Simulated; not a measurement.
# CsZn4As3, PBE with spin-orbit coupling: a self-consistent calculation at fixed positions

Program: an electronic-structure code (development build), plane waves with its own PAW datasets. The cell is a known structure type with other elements put in, at an estimated volume, with no exact symmetry. It was generated, and needn't be a real material.

## Input

Lengths are in Å, energies in eV and positions fractional. Keys for the starting density, mixing and convergence are left out.

```yaml
crystal:
  lattice:
    - [2.16259404, 3.74590262, -0.02428777]
    - [-2.1738037, 3.75237465, -0.00881313]
    - [-0.0369164, -2.54963123, 11.39693887]
  atoms:
    - { symbol: Cs, position: [0.471668, 0.474381, 0.505771] }
    - { symbol: Zn, position: [0.092847, 0.068652, 0.272124] }
    - { symbol: Zn, position: [0.913984, 0.926082, 0.715851] }
    - { symbol: Zn, position: [0.265124, 0.331633, 0.89515] }
    - { symbol: Zn, position: [0.706883, 0.691191, 0.100668] }
    - { symbol: As, position: [0.239094, 0.236044, 0.680917] }
    - { symbol: As, position: [0.758851, 0.77901, 0.336941] }
    - { symbol: As, position: [0.992104, 0.98115, 0.980198] }
kpoints:
  mp_grid: { grid: [5, 5, 2], shift: [0.5, 0.5, 0.5] }
magnetization:
  noncollinear: true
  spin_orbit: true
scf:
  occupations: { method: fermi_dirac }
hamiltonian:
  pseudopotentials: { kind: paw_fr }
  xc: pbe
basis:
  ecutwfc: 420
```

## Result

- Free energy: -33520.6359 eV per cell, -4190.0795 eV per atom (its zero depends on the PAW datasets)
- Energy extrapolated to zero smearing: -33520.6329 eV per cell
- Valence electrons: 102
- k-points at the start of the run: 25
- Spin: spinor wavefunctions, with every site's spin moment under 0.01 μB

Electrons near each atom are the smooth valence density's integral over a sphere (radii in Å: Cs 1.40, Zn 1.40, As 1.40). The spheres may overlap, only waves up to 11 Å⁻¹ are summed, and the values aren't ionic charges.

| Atom | Electrons |
|---|---|
| Cs 1 | 6.80 |
| Zn 2 | 11.12 |
| Zn 3 | 11.23 |
| Zn 4 | 11.17 |
| Zn 5 | 10.92 |
| As 6 | 14.25 |
| As 7 | 14.09 |
| As 8 | 13.96 |

Long-wave Fourier components of the smooth valence density, as its integral over the cell times exp(-iG·r), in electrons:

| h k l | d, Å | Re | Im |
|---|---|---|---|
| 0 0 1 | 11.385 | 7.00 | 2.95 |
| 0 0 2 | 5.693 | -9.54 | 3.11 |
| 0 0 3 | 3.795 | 31.8 | 1.67 |
| 0 1 0 | 3.737 | 19.0 | 1.33 |
| 1 1 -1 | 3.730 | 22.3 | -1.54 |
| 1 0 0 | 3.722 | 21.0 | -0.86 |
| 1 0 -1 | 3.670 | -11.9 | -2.69 |
| 0 1 -1 | 3.670 | -17.2 | 1.87 |
| 1 1 0 | 3.655 | -12.3 | 3.90 |
| 1 1 -2 | 3.444 | 21.8 | 2.83 |
| 0 1 1 | 3.442 | 25.3 | 0.51 |
| 1 0 1 | 3.419 | 29.0 | 2.12 |
| 1 0 -2 | 3.301 | -10.8 | -0.38 |
| 0 1 -2 | 3.291 | -11.7 | 1.61 |

This state isn't known to be the ground state.
